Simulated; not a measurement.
# Ba2Cu4Sn4, PBE: a self-consistent calculation at fixed positions

Program: an electronic-structure code (development build), plane waves with its own PAW datasets. The cell is disordered. It was generated, and needn't be a real material.

## Input

Lengths are in Å, energies in eV and positions fractional. Keys for the starting density, mixing and convergence are left out.

```yaml
crystal:
  lattice:
    - [7.24511, -0.184574, -1.222422]
    - [-0.783952, 5.209878, -0.030897]
    - [0.719993, -0.093501, 6.422165]
  atoms:
    - { symbol: Ba, position: [0.678613, 0.615931, 0.981548] }
    - { symbol: Ba, position: [0.450056, 0.07588, 0.274285] }
    - { symbol: Cu, position: [0.011784, 0.897462, 0.283668] }
    - { symbol: Cu, position: [0.998655, 0.243793, 0.969035] }
    - { symbol: Cu, position: [0.19887, 0.507944, 0.287401] }
    - { symbol: Cu, position: [0.93375, 0.591116, 0.601753] }
    - { symbol: Sn, position: [0.487041, 0.061436, 0.782689] }
    - { symbol: Sn, position: [0.800537, 0.037642, 0.581834] }
    - { symbol: Sn, position: [0.196477, 0.72086, 0.914442] }
    - { symbol: Sn, position: [0.173582, 0.20532, 0.615096] }
kpoints:
  mp_grid: { grid: [3, 4, 3], shift: [0.5, 0.0, 0.5] }
magnetization:
  spin_polarized: false
scf:
  occupations: { method: fermi_dirac, width: 0.0241 }
  lower_state_search: "off"
hamiltonian:
  pseudopotentials: { kind: paw }
  xc: pbe
basis:
  ecutwfc: 420
```

## Result

- Free energy: -62494.6008 eV per cell, -6249.4601 eV per atom (its zero depends on the PAW datasets)
- Energy extrapolated to zero smearing: -62494.5966 eV per cell
- Valence electrons: 152
- k-points at the start of the run: 19
- Spin: not polarised

Electrons near each atom are the smooth valence density's integral over a sphere (radii in Å: Ba 1.40, Cu 1.40, Sn 1.40). The spheres may overlap, only waves up to 11 Å⁻¹ are summed, and the values aren't ionic charges.

| Atom | Electrons |
|---|---|
| Ba 1 | 7.44 |
| Ba 2 | 7.51 |
| Cu 3 | 18.41 |
| Cu 4 | 18.34 |
| Cu 5 | 18.39 |
| Cu 6 | 18.37 |
| Sn 7 | 12.54 |
| Sn 8 | 12.41 |
| Sn 9 | 12.33 |
| Sn 10 | 12.40 |

Long-wave Fourier components of the smooth valence density, as its integral over the cell times exp(-iG·r), in electrons:

| h k l | d, Å | Re | Im |
|---|---|---|---|
| 1 0 0 | 7.228 | 48.5 | -18.3 |
| 0 0 1 | 6.446 | -5.10 | 4.93 |
| 0 1 0 | 5.186 | 6.47 | -2.01 |
| 1 0 -1 | 4.967 | 7.81 | 1.15 |
| 1 0 1 | 4.669 | -24.3 | -14.0 |
| 1 -1 0 | 4.608 | -9.82 | 7.19 |
| 0 1 -1 | 4.136 | -14.1 | -9.08 |
| 0 1 1 | 3.951 | 9.48 | 0.30 |
| 1 1 0 | 3.906 | -15.1 | 16.2 |
| 1 -1 1 | 3.752 | -1.54 | -2.32 |
| 1 -1 -1 | 3.745 | -11.5 | 25.7 |
| 2 0 0 | 3.614 | 19.0 | -7.00 |
| 1 1 -1 | 3.447 | -4.21 | -3.89 |
| 1 1 1 | 3.243 | 36.1 | -42.9 |

This state isn't known to be the ground state.
